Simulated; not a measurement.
# YPt3, a composed functional: a self-consistent calculation at fixed positions

Program: an electronic-structure code (development build), plane waves with its own PAW datasets. The cell is a known structure type with other elements put in, at an estimated volume. It was generated, and needn't be a real material.

## Input

Lengths are in Å, energies in eV and positions fractional. Keys for the starting density, mixing and convergence are left out.

```yaml
crystal:
  lattice:
    - [4.044209, 0.0, 0.0]
    - [0.0, 4.044209, 0.0]
    - [0.0, 0.0, 4.044209]
  atoms:
    - { symbol: "Y", position: [0.0, 0.0, 0.0] }
    - { symbol: Pt, position: [0.0, 0.5, 0.5] }
    - { symbol: Pt, position: [0.5, 0.0, 0.5] }
    - { symbol: Pt, position: [0.5, 0.5, 0.0] }
kpoints:
  mp_grid: { grid: [3, 3, 3], shift: [0, 0, 0] }
magnetization:
  spin_polarized: false
scf:
  occupations: { method: fermi_dirac, width: 0.0643 }
hamiltonian:
  pseudopotentials: { kind: paw }
  xc:
    exchange: hjs_pbesol
    correlation: pbesol
    exx: { coeff: 0.214, omega: 0.285 }
basis:
  ecutwfc: 420
```

## Result

The hybrid ran on the mesh above. Its free energy and density were then corrected to a 5×5×5 mesh, by adding the change that a PBEsol run showed between the two meshes.

- Free energy: -41062.9601 eV per cell, -10265.7400 eV per atom (its zero depends on the PAW datasets)
- Valence electrons: 65
- k-points at the start of the run: 4
- Spin: not polarised

Electrons near each atom are the smooth valence density's integral over a sphere (radii in Å: Y 1.40, Pt 1.40). The spheres may overlap, only waves up to 11 Å⁻¹ are summed, and the values aren't ionic charges.

| Atom | Electrons |
|---|---|
| Y 1 | 9.19 |
| Pt 2 | 17.11 |
| Pt 3 | 17.11 |
| Pt 4 | 17.11 |

Long-wave Fourier components of the smooth valence density, as its integral over the cell times exp(-iG·r), in electrons:

| h k l | d, Å | Re | Im |
|---|---|---|---|
| 0 0 1 | 4.044 | -6.48 | 0.00 |
| 0 1 0 | 4.044 | -6.48 | 0.00 |
| 1 0 0 | 4.044 | -6.48 | 0.00 |
| 0 1 1 | 2.860 | -5.42 | 0.00 |
| 0 1 -1 | 2.860 | -5.42 | 0.00 |
| 1 0 1 | 2.860 | -5.42 | 0.00 |
| 1 0 -1 | 2.860 | -5.42 | 0.00 |
| 1 1 0 | 2.860 | -5.42 | 0.00 |
| 1 -1 0 | 2.860 | -5.42 | 0.00 |
| 1 1 1 | 2.335 | 28.0 | 0.00 |
| 1 1 -1 | 2.335 | 28.0 | 0.00 |
| 1 -1 1 | 2.335 | 28.0 | 0.00 |
| 1 -1 -1 | 2.335 | 28.0 | 0.00 |
| 0 0 2 | 2.022 | 22.3 | 0.00 |

This state isn't known to be the ground state.
